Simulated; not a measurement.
# K2PtSe2, r2SCANh: a self-consistent calculation at fixed positions

Program: an electronic-structure code (development build), plane waves with its own PAW datasets. The cell is a known structure type with other elements put in, then strained and with its atoms displaced. It was generated, and needn't be a real material.

## Input

Lengths are in Å, energies in eV and positions fractional. Keys for the starting density, mixing and convergence are left out.

```yaml
crystal:
  lattice:
    - [-0.173389, -0.004671, 3.634966]
    - [4.797051, -3.752367, 1.595814]
    - [4.940583, 3.712852, -2.048365]
  atoms:
    - { symbol: K, position: [0.399065, 0.721623, 0.677306] }
    - { symbol: K, position: [0.467418, 0.267459, 0.276417] }
    - { symbol: Pt, position: [0.023312, 0.024713, 0.970666] }
    - { symbol: Se, position: [0.746662, 0.711505, 0.273589] }
    - { symbol: Se, position: [0.376077, 0.188603, 0.747527] }
kpoints:
  mp_grid: { grid: [4, 2, 2], shift: [0, 0, 0] }
magnetization:
  spin_polarized: false
scf:
  occupations: { method: gaussian, width: 0.0117 }
hamiltonian:
  pseudopotentials: { kind: paw }
  xc: r2scanh
basis:
  ecutwfc: 500
```

## Result

The hybrid ran on the mesh above. Its free energy and density were then corrected to a 6×3×3 mesh, by adding the change that an r2SCAN run showed between the two meshes.

- Free energy: -26579.4089 eV per cell, -5315.8818 eV per atom (its zero depends on the PAW datasets)
- Valence electrons: 68
- k-points at the start of the run: 12
- Spin: not polarised

Electrons near each atom are the smooth valence density's integral over a sphere (radii in Å: K 1.40, Pt 1.40, Se 1.40). The spheres may overlap, only waves up to 11 Å⁻¹ are summed, and the values aren't ionic charges.

| Atom | Electrons |
|---|---|
| K 1 | 7.90 |
| K 2 | 7.88 |
| Pt 3 | 17.12 |
| Se 4 | 14.99 |
| Se 5 | 15.43 |

Long-wave Fourier components of the smooth valence density, as the integral over the cell of the density times exp(-iG·r), in electrons:

| h k l | d, Å | Re | Im |
|---|---|---|---|
| 0 1 0 | 5.938 | 15.3 | -1.72 |
| 0 0 1 | 5.891 | 8.53 | 2.26 |
| 0 1 1 | 4.852 | 28.7 | 4.80 |
| 0 1 -1 | 3.730 | 0.75 | -14.9 |
| 1 0 -1 | 3.504 | -7.36 | 2.96 |
| 1 1 0 | 3.294 | -7.09 | -0.29 |
| 1 1 -1 | 3.263 | 9.43 | -8.89 |
| 1 0 0 | 3.255 | -6.46 | -2.63 |
| 0 2 1 | 2.977 | 20.1 | 2.42 |
| 0 2 0 | 2.969 | -16.7 | -16.6 |
| 0 1 2 | 2.959 | 12.0 | 3.59 |
| 0 0 2 | 2.946 | -18.9 | 4.42 |
| 1 -1 -1 | 2.821 | 10.2 | 6.95 |
| 1 0 -2 | 2.815 | 28.6 | -6.76 |

This state isn't known to be the ground state.
